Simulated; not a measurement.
# O4Ca2Co2, PBEsol: a self-consistent calculation at fixed positions

Program: an electronic-structure code (development build), plane waves with its own PAW datasets. The cell is a known structure type with other elements put in, at an estimated volume. It was generated, and needn't be a real material.

## Input

Lengths are in Å, energies in eV and positions fractional. Keys for the starting density, mixing and convergence are left out.

```yaml
crystal:
  lattice:
    - [4.84626204, 0.0, 0.0]
    - [0.0, 2.89759707, 0.0]
    - [0.0, 0.0, 6.41088297]
  atoms:
    - { symbol: O, position: [0.25, 0.75, 0.875] }
    - { symbol: O, position: [0.75, 0.25, 0.125] }
    - { symbol: Ca, position: [0.25, 0.25, 0.125] }
    - { symbol: Ca, position: [0.75, 0.75, 0.875] }
    - { symbol: Co, position: [0.25, 0.25, 0.625] }
    - { symbol: Co, position: [0.75, 0.75, 0.375] }
    - { symbol: O, position: [0.25, 0.75, 0.375] }
    - { symbol: O, position: [0.75, 0.25, 0.625] }
kpoints:
  mp_grid: { grid: [4, 6, 3], shift: [0.0, 0.5, 0.0] }
magnetization:
  spin_polarized: false
scf:
  occupations: { method: gaussian, width: 0.0683 }
  lower_state_search: "off"
hamiltonian:
  pseudopotentials: { kind: paw }
  xc: pbesol
basis:
  ecutwfc: 420
```

## Result

- Free energy: -16017.7333 eV per cell, -2002.2167 eV per atom (its zero depends on the PAW datasets)
- Energy extrapolated to zero smearing: -16017.7139 eV per cell
- Valence electrons: 78
- k-points at the start of the run: 18
- Spin: not polarised

Electrons near each atom are the smooth valence density's integral over a sphere (radii in Å: O 0.95, Ca 1.40, Co 1.39). The spheres may overlap, only waves up to 11 Å⁻¹ are summed, and the values aren't ionic charges.

| Atom | Electrons |
|---|---|
| O 1 | 5.66 |
| O 2 | 5.66 |
| Ca 3 | 9.09 |
| Ca 4 | 9.09 |
| Co 5 | 16.31 |
| Co 6 | 16.31 |
| O 7 | 5.58 |
| O 8 | 5.58 |

Long-wave Fourier components of the smooth valence density, as its integral over the cell times exp(-iG·r), in electrons:

| h k l | d, Å | Re | Im |
|---|---|---|---|
| 0 0 1 | 6.411 | -10.1 | 0.00 |
| 1 0 1 | 3.866 | 10.0 | 0.00 |
| 1 0 -1 | 3.866 | -10.0 | 0.00 |
| 0 0 2 | 3.205 | -0.02 | 0.00 |
| 1 0 2 | 2.674 | -17.3 | 0.00 |
| 1 0 -2 | 2.674 | 17.3 | 0.00 |
| 0 1 1 | 2.640 | 9.34 | 0.00 |
| 0 1 -1 | 2.640 | -9.34 | 0.00 |
| 1 1 0 | 2.487 | -16.7 | 0.00 |
| 1 -1 0 | 2.487 | 16.7 | 0.00 |
| 2 0 0 | 2.423 | -46.4 | 0.00 |
| 1 1 1 | 2.319 | 9.10 | 0.00 |
| 1 1 -1 | 2.319 | 9.10 | 0.00 |
| 1 -1 1 | 2.319 | -9.10 | 0.00 |

This state isn't known to be the ground state.
